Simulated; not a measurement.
# Ba4Lu2Re2K12, a composed functional: a self-consistent calculation at fixed positions

Program: an electronic-structure code (development build), plane waves with its own PAW datasets. The cell is disordered. It was generated, and needn't be a real material.

## Input

Lengths are in Å, energies in eV and positions fractional. Keys for the starting density, mixing and convergence are left out.

```yaml
crystal:
  lattice:
    - [9.079302, -0.731755, -0.391426]
    - [-0.451648, 9.145828, -0.015988]
    - [1.795506, 0.857006, 7.975074]
  atoms:
    - { symbol: Ba, position: [0.0592, 0.519626, 0.67066] }
    - { symbol: Ba, position: [0.325665, 0.025513, 0.091164] }
    - { symbol: Ba, position: [0.949761, 0.958563, 0.061363] }
    - { symbol: Ba, position: [0.174215, 0.691759, 0.984926] }
    - { symbol: Lu, position: [0.112155, 0.952546, 0.457125] }
    - { symbol: Lu, position: [0.461805, 0.504594, 0.575775] }
    - { symbol: Re, position: [0.736593, 0.366261, 0.448255] }
    - { symbol: Re, position: [0.622689, 0.845004, 0.319546] }
    - { symbol: K, position: [0.503674, 0.178434, 0.711049] }
    - { symbol: K, position: [0.862802, 0.179105, 0.722538] }
    - { symbol: K, position: [0.811944, 0.56142, 0.005037] }
    - { symbol: K, position: [0.121977, 0.300973, 0.369716] }
    - { symbol: K, position: [0.929673, 0.661256, 0.341769] }
    - { symbol: K, position: [0.255181, 0.351504, 0.924182] }
    - { symbol: K, position: [0.471414, 0.429876, 0.19805] }
    - { symbol: K, position: [0.776098, 0.837891, 0.638537] }
    - { symbol: K, position: [0.416328, 0.836232, 0.646826] }
    - { symbol: K, position: [0.296718, 0.696578, 0.338318] }
    - { symbol: K, position: [0.544353, 0.767399, 0.993749] }
    - { symbol: K, position: [0.685913, 0.168138, 0.184034] }
kpoints:
  mp_grid: { grid: [2, 2, 3], shift: [0.0, 0.5, 0.5] }
magnetization:
  spin_polarized: false
scf:
  occupations: { method: fermi_dirac }
  lower_state_search: "off"
hamiltonian:
  pseudopotentials: { kind: paw }
  xc: { exchange: { rpbe: 0.36, slater: 0.64 }, correlation: lda }
basis:
  ecutwfc: 420
```

## Result

- Free energy: -92385.5473 eV per cell, -4619.2774 eV per atom (its zero depends on the PAW datasets)
- Energy extrapolated to zero smearing: -92385.1007 eV per cell
- Valence electrons: 228
- k-points at the start of the run: 6
- Spin: not polarised

Electrons near each atom are the smooth valence density's integral over a sphere (radii in Å: Ba 1.40, Lu 1.40, Re 1.40, K 1.40). The spheres may overlap, only waves up to 11 Å⁻¹ are summed, and the values aren't ionic charges.

| Atom | Electrons |
|---|---|
| Ba 1 | 7.51 |
| Ba 2 | 7.55 |
| Ba 3 | 7.48 |
| Ba 4 | 7.58 |
| Lu 5 | 22.87 |
| Lu 6 | 22.88 |
| Re 7 | 13.38 |
| Re 8 | 13.38 |
| K 9 | 7.97 |
| K 10 | 7.93 |
| K 11 | 7.92 |
| K 12 | 7.93 |
| K 13 | 8.03 |
| K 14 | 7.96 |
| K 15 | 7.94 |
| K 16 | 7.94 |
| K 17 | 8.01 |
| K 18 | 8.09 |
| K 19 | 8.00 |
| K 20 | 7.96 |

Long-wave Fourier components of the smooth valence density, as its integral over the cell times exp(-iG·r), in electrons:

| h k l | d, Å | Re | Im |
|---|---|---|---|
| 0 1 0 | 9.019 | -6.27 | 19.1 |
| 1 0 0 | 8.890 | -14.0 | -4.93 |
| 0 0 1 | 8.049 | -41.8 | -14.5 |
| 1 -1 0 | 6.856 | 14.7 | -1.89 |
| 1 0 1 | 6.592 | 5.90 | -5.02 |
| 0 1 1 | 6.384 | 16.3 | -13.9 |
| 1 1 0 | 5.911 | 29.9 | -1.75 |
| 0 1 -1 | 5.687 | -3.66 | 10.7 |
| 1 0 -1 | 5.491 | -2.79 | 6.51 |
| 1 -1 1 | 5.359 | -24.0 | 5.90 |
| 1 1 1 | 5.286 | -43.2 | 9.44 |
| 1 -1 -1 | 5.090 | -3.87 | 6.77 |
| 0 2 0 | 4.510 | 13.7 | 26.2 |
| 2 0 0 | 4.445 | 10.3 | -9.45 |

This state isn't known to be the ground state.
